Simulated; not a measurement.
# O9Mn2Na2Ca3, PBE: a self-consistent calculation at fixed positions

Program: an electronic-structure code (development build), plane waves with its own PAW datasets. The cell is disordered. It was generated, and needn't be a real material.

## Input

Lengths are in Å, energies in eV and positions fractional. Keys for the starting density, mixing and convergence are left out.

```yaml
crystal:
  lattice:
    - [6.155229, 1.274262, 0.252318]
    - [-1.21104, 5.503439, 0.134412]
    - [0.25377, -0.156284, 6.330001]
  atoms:
    - { symbol: O, position: [0.560782, 0.742885, 0.516985] }
    - { symbol: O, position: [0.439779, 0.842779, 0.757824] }
    - { symbol: O, position: [0.493583, 0.035546, 0.466051] }
    - { symbol: O, position: [0.338812, 0.166546, 0.776414] }
    - { symbol: O, position: [0.250869, 0.959433, 0.600189] }
    - { symbol: O, position: [0.775115, 0.77951, 0.875117] }
    - { symbol: O, position: [0.170232, 0.806693, 0.83655] }
    - { symbol: O, position: [0.448606, 0.332545, 0.534772] }
    - { symbol: O, position: [0.88893, 0.424969, 0.629695] }
    - { symbol: Mn, position: [0.69685, 0.110303, 0.721179] }
    - { symbol: Mn, position: [0.733316, 0.442388, 0.33461] }
    - { symbol: Na, position: [0.825717, 0.934228, 0.276813] }
    - { symbol: Na, position: [0.177233, 0.59796, 0.424138] }
    - { symbol: Ca, position: [0.494757, 0.491127, 0.965888] }
    - { symbol: Ca, position: [0.015629, 0.328462, 0.968387] }
    - { symbol: Ca, position: [0.354285, 0.988756, 0.125] }
kpoints:
  mp_grid: { grid: [3, 3, 3], shift: [0.5, 0.5, 0.0] }
magnetization:
  spin_polarized: false
scf:
  occupations: { method: fermi_dirac }
  lower_state_search: "off"
hamiltonian:
  pseudopotentials: { kind: paw }
  xc: pbe
basis:
  ecutwfc: 420
```

## Result

- Free energy: -21300.5513 eV per cell, -1331.2845 eV per atom (its zero depends on the PAW datasets)
- Energy extrapolated to zero smearing: -21300.2056 eV per cell
- Valence electrons: 132
- k-points at the start of the run: 14
- Spin: not polarised

Electrons near each atom are the smooth valence density's integral over a sphere (radii in Å: O 0.95, Mn 1.40, Na 1.40, Ca 1.40). The spheres may overlap, only waves up to 11 Å⁻¹ are summed, and the values aren't ionic charges.

| Atom | Electrons |
|---|---|
| O 1 | 5.45 |
| O 2 | 5.51 |
| O 3 | 5.51 |
| O 4 | 5.55 |
| O 5 | 5.43 |
| O 6 | 5.39 |
| O 7 | 5.43 |
| O 8 | 5.44 |
| O 9 | 5.46 |
| Mn 10 | 14.25 |
| Mn 11 | 14.17 |
| Na 12 | 8.40 |
| Na 13 | 8.40 |
| Ca 14 | 8.61 |
| Ca 15 | 8.52 |
| Ca 16 | 8.56 |

Long-wave Fourier components of the smooth valence density, as its integral over the cell times exp(-iG·r), in electrons:

| h k l | d, Å | Re | Im |
|---|---|---|---|
| 0 0 1 | 6.319 | -12.3 | 15.4 |
| 1 0 0 | 6.273 | -19.9 | 10.7 |
| 0 1 0 | 5.636 | 5.87 | -3.57 |
| 1 0 1 | 4.627 | 13.8 | -13.3 |
| 1 0 -1 | 4.296 | 1.66 | 1.03 |
| 0 1 -1 | 4.223 | -1.42 | -13.6 |
| 1 -1 0 | 4.215 | -19.8 | -7.68 |
| 0 1 1 | 4.190 | 6.59 | 12.9 |
| 1 1 0 | 4.170 | -1.89 | -6.53 |
| 1 -1 1 | 3.601 | 7.97 | -3.81 |
| 1 1 1 | 3.552 | -3.74 | -8.17 |
| 1 -1 -1 | 3.420 | 19.1 | 13.2 |
| 1 1 -1 | 3.413 | 3.22 | -2.38 |
| 0 0 2 | 3.160 | -3.85 | 13.2 |

This state isn't known to be the ground state.
